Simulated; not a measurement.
# Si2Ti6Sn, PBE: a self-consistent calculation at fixed positions

Program: an electronic-structure code (development build), plane waves with its own PAW datasets. The cell is a known structure type with other elements put in, at an estimated volume. It was generated, and needn't be a real material.

## Input

Lengths are in Å, energies in eV and positions fractional. Keys for the starting density, mixing and convergence are left out.

```yaml
crystal:
  lattice:
    - [3.545443, 6.140885, 0.0]
    - [-3.545443, 6.140885, 0.0]
    - [0.0, 0.0, 3.47972]
  atoms:
    - { symbol: Si, position: [0.3333, 0.3334, 0.5] }
    - { symbol: Si, position: [0.6667, 0.6666, 0.5] }
    - { symbol: Ti, position: [0.5996, 0.4004, 0.0] }
    - { symbol: Ti, position: [0.4004, 0.0, 0.0] }
    - { symbol: Ti, position: [0.0, 0.5996, 0.0] }
    - { symbol: Ti, position: [0.2418, 0.7582, 0.5] }
    - { symbol: Ti, position: [0.7582, 0.0, 0.5] }
    - { symbol: Ti, position: [0.0, 0.2418, 0.5] }
    - { symbol: Sn, position: [0.0, 0.0, 0.0] }
kpoints:
  mp_grid: { grid: [3, 3, 5], shift: [0.0, 0.0, 0.5] }
magnetization:
  spin_polarized: false
scf:
  occupations: { method: gaussian, width: 0.112 }
  lower_state_search: "off"
hamiltonian:
  pseudopotentials: { kind: paw }
  xc: pbe
basis:
  ecutwfc: 420
```

## Result

- Free energy: -22295.8724 eV per cell, -2477.3192 eV per atom (its zero depends on the PAW datasets)
- Energy extrapolated to zero smearing: -22295.8586 eV per cell
- Valence electrons: 94
- k-points at the start of the run: 12
- Spin: not polarised

Electrons near each atom are the smooth valence density's integral over a sphere (radii in Å: Si 1.40, Ti 1.40, Sn 1.40). The spheres may overlap, only waves up to 11 Å⁻¹ are summed, and the values aren't ionic charges.

| Atom | Electrons |
|---|---|
| Si 1 | 3.40 |
| Si 2 | 3.40 |
| Ti 3 | 10.78 |
| Ti 4 | 10.78 |
| Ti 5 | 10.78 |
| Ti 6 | 11.17 |
| Ti 7 | 11.17 |
| Ti 8 | 11.17 |
| Sn 9 | 13.27 |

Long-wave Fourier components of the smooth valence density, as its integral over the cell times exp(-iG·r), in electrons:

| h k l | d, Å | Re | Im |
|---|---|---|---|
| 0 1 0 | 6.141 | 14.1 | 0.00 |
| 1 0 0 | 6.141 | 14.1 | 0.00 |
| 1 1 0 | 6.141 | 14.1 | 0.00 |
| 1 2 0 | 3.545 | -5.52 | -1.85 |
| 1 -1 0 | 3.545 | -5.52 | -1.85 |
| 2 1 0 | 3.545 | -5.52 | 1.85 |
| 0 0 1 | 3.480 | 5.91 | 0.00 |
| 0 2 0 | 3.070 | 11.8 | 0.00 |
| 2 0 0 | 3.070 | 11.8 | 0.00 |
| 2 2 0 | 3.070 | 11.8 | 0.00 |
| 0 1 1 | 3.027 | -3.36 | 0.00 |
| 0 1 -1 | 3.027 | -3.36 | 0.00 |
| 1 0 1 | 3.027 | -3.36 | 0.00 |
| 1 0 -1 | 3.027 | -3.36 | 0.00 |

This state isn't known to be the ground state.
